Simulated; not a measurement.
# SmNa, a composed functional: a self-consistent calculation at fixed positions

Program: an electronic-structure code (development build), plane waves with its own PAW datasets. The cell is a known structure type with other elements put in, at an estimated volume. It was generated, and needn't be a real material.

## Input

Lengths are in Å, energies in eV and positions fractional. Keys for the starting density, mixing and convergence are left out.

```yaml
crystal:
  lattice:
    - [3.7541744, 0.0, 0.0]
    - [0.0, 3.7541744, 0.0]
    - [0.0, 0.0, 3.7541744]
  atoms:
    - { symbol: Sm, position: [0.5, 0.5, 0.5], spin: 5.0 }
    - { symbol: Na, position: [0.0, 0.0, 0.0] }
kpoints:
  mp_grid: { grid: [5, 5, 5], shift: [0, 0, 0] }
magnetization:
  spin_polarized: true
scf:
  occupations: { method: gaussian, width: 0.0499 }
hamiltonian:
  pseudopotentials: { kind: paw }
  xc:
    exchange: pbe
    correlation: pbe
    exx: [{ coeff: 0.279, omega: 0.771 }, { coeff: 0.073 }]
basis:
  ecutwfc: 420
```

## Result

- Free energy: -9731.7901 eV per cell, -4865.8951 eV per atom (its zero depends on the PAW datasets)
- Energy extrapolated to zero smearing: -9731.7889 eV per cell
- Valence electrons: 25
- k-points at the start of the run: 10
- Spin: collinear
- Total spin moment of the cell: about 7.0 μB

Electrons near each atom are the smooth valence density's integral over a sphere (radii in Å: Sm 1.40, Na 1.40). The spheres may overlap, only waves up to 11 Å⁻¹ are summed, and the values aren't ionic charges. The spin moments are the program's own, from other spheres that don't overlap.

| Atom | Electrons | Spin moment, μB |
|---|---|---|
| Sm 1 | 13.90 | 6.16 |
| Na 2 | 8.53 | 0.15 |

Long-wave Fourier components of the smooth valence density, as its integral over the cell times exp(-iG·r), in electrons:

| h k l | d, Å | Re | Im |
|---|---|---|---|
| 0 0 1 | 3.754 | -3.31 | 0.00 |
| 0 1 0 | 3.754 | -3.31 | 0.00 |
| 1 0 0 | 3.754 | -3.31 | 0.00 |
| 0 1 1 | 2.655 | 14.1 | 0.00 |
| 0 1 -1 | 2.655 | 14.1 | 0.00 |
| 1 0 1 | 2.655 | 14.1 | 0.00 |
| 1 0 -1 | 2.655 | 14.1 | 0.00 |
| 1 1 0 | 2.655 | 14.1 | 0.00 |
| 1 -1 0 | 2.655 | 14.1 | 0.00 |
| 1 1 1 | 2.167 | -0.42 | 0.00 |
| 1 1 -1 | 2.167 | -0.42 | 0.00 |
| 1 -1 1 | 2.167 | -0.42 | 0.00 |
| 1 -1 -1 | 2.167 | -0.42 | 0.00 |
| 0 0 2 | 1.877 | 9.80 | 0.00 |

A later search on this cell and these settings reached a lower state, so the state above isn't the ground state. An open f shell has many self-consistent states, and a run often ends in a higher one.
